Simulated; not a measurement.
# O8Se2Cd2, PBE: a self-consistent calculation at fixed positions

Program: an electronic-structure code (development build), plane waves with its own PAW datasets. The cell is a known structure type with other elements put in, at an estimated volume. It was generated, and needn't be a real material.

## Input

Lengths are in Å, energies in eV and positions fractional. Keys for the starting density, mixing and convergence are left out.

```yaml
crystal:
  lattice:
    - [4.844274, 0.0, 0.0]
    - [0.0, 4.865823, 0.0]
    - [0.0, 0.0, 6.761691]
  atoms:
    - { symbol: O, position: [0.36, 0.6703, 0.0] }
    - { symbol: O, position: [0.64, 0.1703, 0.5] }
    - { symbol: Se, position: [0.6657, 0.7306, 0.0] }
    - { symbol: Se, position: [0.3343, 0.2306, 0.5] }
    - { symbol: O, position: [0.7009, 0.0421, 0.0] }
    - { symbol: O, position: [0.2991, 0.5421, 0.5] }
    - { symbol: Cd, position: [0.14161, 0.25, 0.0] }
    - { symbol: Cd, position: [0.85839, 0.75, 0.5] }
    - { symbol: O, position: [0.8052, 0.6013, 0.1798] }
    - { symbol: O, position: [0.8052, 0.6013, 0.8202] }
    - { symbol: O, position: [0.1948, 0.1013, 0.6798] }
    - { symbol: O, position: [0.1948, 0.1013, 0.3202] }
kpoints:
  mp_grid: { grid: [4, 4, 3], shift: [0.5, 0.0, 0.5] }
magnetization:
  spin_polarized: false
scf:
  occupations: { method: fermi_dirac }
  lower_state_search: "off"
hamiltonian:
  pseudopotentials: { kind: paw }
  xc: pbe
basis:
  ecutwfc: 420
```

## Result

- Free energy: -31972.4457 eV per cell, -2664.3705 eV per atom (its zero depends on the PAW datasets)
- Energy extrapolated to zero smearing: -31972.4457 eV per cell
- Valence electrons: 120
- k-points at the start of the run: 12
- Spin: not polarised

Electrons near each atom are the smooth valence density's integral over a sphere (radii in Å: O 0.95, Se 1.40, Cd 1.40). The spheres may overlap, only waves up to 11 Å⁻¹ are summed, and the values aren't ionic charges.

| Atom | Electrons |
|---|---|
| O 1 | 6.02 |
| O 2 | 6.02 |
| Se 3 | 20.67 |
| Se 4 | 20.67 |
| O 5 | 5.99 |
| O 6 | 5.99 |
| Cd 7 | 18.45 |
| Cd 8 | 18.45 |
| O 9 | 6.00 |
| O 10 | 6.00 |
| O 11 | 6.00 |
| O 12 | 6.00 |

Long-wave Fourier components of the smooth valence density, as the integral over the cell of the density times exp(-iG·r), in electrons:

| h k l | d, Å | Re | Im |
|---|---|---|---|
| 1 0 0 | 4.844 | 4.94 | 0.00 |
| 0 1 1 | 3.950 | -5.02 | 4.62 |
| 0 1 -1 | 3.950 | -5.02 | 4.62 |
| 1 0 1 | 3.938 | 0.00 | 6.94 |
| 1 0 -1 | 3.938 | 0.00 | 6.94 |
| 1 1 0 | 3.433 | -43.7 | -4.50 |
| 1 -1 0 | 3.433 | 43.7 | -4.50 |
| 0 0 2 | 3.381 | 58.1 | 0.00 |
| 1 1 1 | 3.061 | -0.74 | -30.6 |
| 1 1 -1 | 3.061 | -0.74 | -30.6 |
| 1 -1 1 | 3.061 | -0.74 | 30.6 |
| 1 -1 -1 | 3.061 | -0.74 | 30.6 |
| 1 0 2 | 2.772 | -5.84 | 0.00 |
| 1 0 -2 | 2.772 | -5.84 | 0.00 |

This state isn't known to be the ground state.
